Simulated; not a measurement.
# K4PbO2, PBE0: a self-consistent calculation at fixed positions

Program: an electronic-structure code (development build), plane waves with its own PAW datasets. The cell is a known structure type with other elements put in, then strained and with its atoms displaced. It was generated, and needn't be a real material.

## Input

Lengths are in Å, energies in eV and positions fractional. Keys for the starting density, mixing and convergence are left out.

```yaml
crystal:
  lattice:
    - [2.799254, 4.986147, 0.009466]
    - [-2.770134, 4.969334, -0.033405]
    - [0.058273, -3.340406, 9.006787]
  atoms:
    - { symbol: K, position: [0.362477, 0.430192, 0.177907] }
    - { symbol: K, position: [0.618781, 0.607314, 0.823788] }
    - { symbol: Pb, position: [0.03607, 0.015468, 0.011432] }
    - { symbol: O, position: [0.074735, 0.081793, 0.263467] }
    - { symbol: O, position: [0.890475, 0.941575, 0.740668] }
    - { symbol: K, position: [0.221852, 0.226934, 0.623381] }
    - { symbol: K, position: [0.826408, 0.785695, 0.392794] }
kpoints:
  mp_grid: { grid: [3, 3, 1], shift: [0, 0, 0] }
magnetization:
  spin_polarized: false
scf:
  occupations: { method: fermi_dirac }
hamiltonian:
  pseudopotentials: { kind: paw }
  xc: pbe0
basis:
  ecutwfc: 420
```

## Result

The hybrid ran on the mesh above. Its free energy and density were then corrected to a 4×4×2 mesh, by adding the change that a PBE run showed between the two meshes.

- Free energy: -19194.8234 eV per cell, -2742.1176 eV per atom (its zero depends on the PAW datasets)
- Valence electrons: 62
- k-points at the start of the run: 5
- Spin: not polarised

Electrons near each atom are the smooth valence density's integral over a sphere (radii in Å: K 1.40, Pb 1.40, O 0.95). The spheres may overlap, only waves up to 11 Å⁻¹ are summed, and the values aren't ionic charges.

| Atom | Electrons |
|---|---|
| K 1 | 7.83 |
| K 2 | 7.82 |
| Pb 3 | 11.92 |
| O 4 | 5.47 |
| O 5 | 5.44 |
| K 6 | 7.79 |
| K 7 | 7.79 |

Long-wave Fourier components of the smooth valence density, as its integral over the cell times exp(-iG·r), in electrons:

| h k l | d, Å | Re | Im |
|---|---|---|---|
| 0 0 1 | 8.998 | 7.18 | -0.31 |
| 1 1 -1 | 4.899 | 13.4 | -2.30 |
| 1 0 0 | 4.804 | 14.8 | -2.52 |
| 0 1 0 | 4.758 | 11.8 | -0.50 |
| 1 1 0 | 4.663 | 7.07 | -1.08 |
| 0 1 -1 | 4.585 | 5.00 | -0.78 |
| 1 0 -1 | 4.567 | 8.56 | 0.46 |
| 0 0 2 | 4.499 | -7.35 | -1.27 |
| 1 1 -2 | 4.015 | -4.19 | -2.13 |
| 1 0 1 | 3.971 | -4.72 | -5.05 |
| 0 1 1 | 3.908 | -0.32 | -0.36 |
| 1 1 1 | 3.651 | 21.4 | -7.16 |
| 0 1 -2 | 3.635 | 21.4 | 0.42 |
| 1 0 -2 | 3.598 | 22.3 | -1.83 |

This state isn't known to be the ground state.
